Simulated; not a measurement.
# Ba2YbReO6, a composed functional: a self-consistent calculation at fixed positions

Program: an electronic-structure code (development build), plane waves with its own PAW datasets. The cell is disordered. It was generated, and needn't be a real material.

## Input

Lengths are in Å, energies in eV and positions fractional. Keys for the starting density, mixing and convergence are left out.

```yaml
crystal:
  lattice:
    - [5.387584, 0.189508, 0.462252]
    - [-1.392985, 5.552119, 0.64748]
    - [-0.074045, 0.282644, 5.105593]
  atoms:
    - { symbol: Ba, position: [0.387005, 0.553972, 0.464157] }
    - { symbol: Ba, position: [0.99053, 0.932183, 0.281335] }
    - { symbol: Yb, position: [0.818655, 0.434446, 0.056783] }
    - { symbol: Re, position: [0.688453, 0.170672, 0.639445] }
    - { symbol: O, position: [0.094896, 0.745837, 0.739376] }
    - { symbol: O, position: [0.484338, 0.031204, 0.317409] }
    - { symbol: O, position: [0.394302, 0.850522, 0.785319] }
    - { symbol: O, position: [0.802148, 0.825094, 0.784659] }
    - { symbol: O, position: [0.133846, 0.239273, 0.850891] }
    - { symbol: O, position: [0.278216, 0.091024, 0.636535] }
kpoints:
  mp_grid: { grid: [4, 3, 4], shift: [0.5, 0.0, 0.5] }
magnetization:
  spin_polarized: false
scf:
  occupations: { method: fermi_dirac }
  lower_state_search: "off"
hamiltonian:
  pseudopotentials: { kind: paw }
  xc: { exchange: { slater: 0.56, rpbe: 0.44 }, correlation: pbe }
basis:
  ecutwfc: 420
```

## Result

- Free energy: -39277.8705 eV per cell, -3927.7871 eV per atom (its zero depends on the PAW datasets)
- Energy extrapolated to zero smearing: -39277.7332 eV per cell
- Valence electrons: 95
- k-points at the start of the run: 24
- Spin: not polarised

Electrons near each atom are the smooth valence density's integral over a sphere (radii in Å: Ba 1.40, Yb 1.40, Re 1.40, O 0.95). The spheres may overlap, only waves up to 11 Å⁻¹ are summed, and the values aren't ionic charges.

| Atom | Electrons |
|---|---|
| Ba 1 | 7.51 |
| Ba 2 | 7.53 |
| Yb 3 | 22.15 |
| Re 4 | 13.48 |
| O 5 | 5.55 |
| O 6 | 5.50 |
| O 7 | 5.50 |
| O 8 | 5.49 |
| O 9 | 5.47 |
| O 10 | 5.49 |

Long-wave Fourier components of the smooth valence density, as the integral over the cell of the density times exp(-iG·r), in electrons:

| h k l | d, Å | Re | Im |
|---|---|---|---|
| 0 1 0 | 5.547 | 2.44 | -8.78 |
| 1 0 0 | 5.272 | 4.97 | 14.9 |
| 0 0 1 | 5.010 | 3.31 | 13.4 |
| 1 -1 0 | 4.308 | -19.1 | -14.0 |
| 0 1 1 | 4.122 | -20.1 | 7.27 |
| 1 0 1 | 3.849 | 21.7 | 13.3 |
| 1 1 0 | 3.470 | 1.63 | -10.6 |
| 1 0 -1 | 3.447 | 9.44 | 14.5 |
| 0 1 -1 | 3.413 | -15.9 | -11.9 |
| 1 -1 -1 | 3.361 | -2.12 | -8.44 |
| 1 -1 1 | 3.180 | -9.75 | -8.83 |
| 1 1 1 | 3.145 | -13.0 | -23.1 |
| 0 2 0 | 2.774 | 4.34 | 6.94 |
| 1 -2 0 | 2.704 | 7.36 | -3.64 |

This state isn't known to be the ground state.
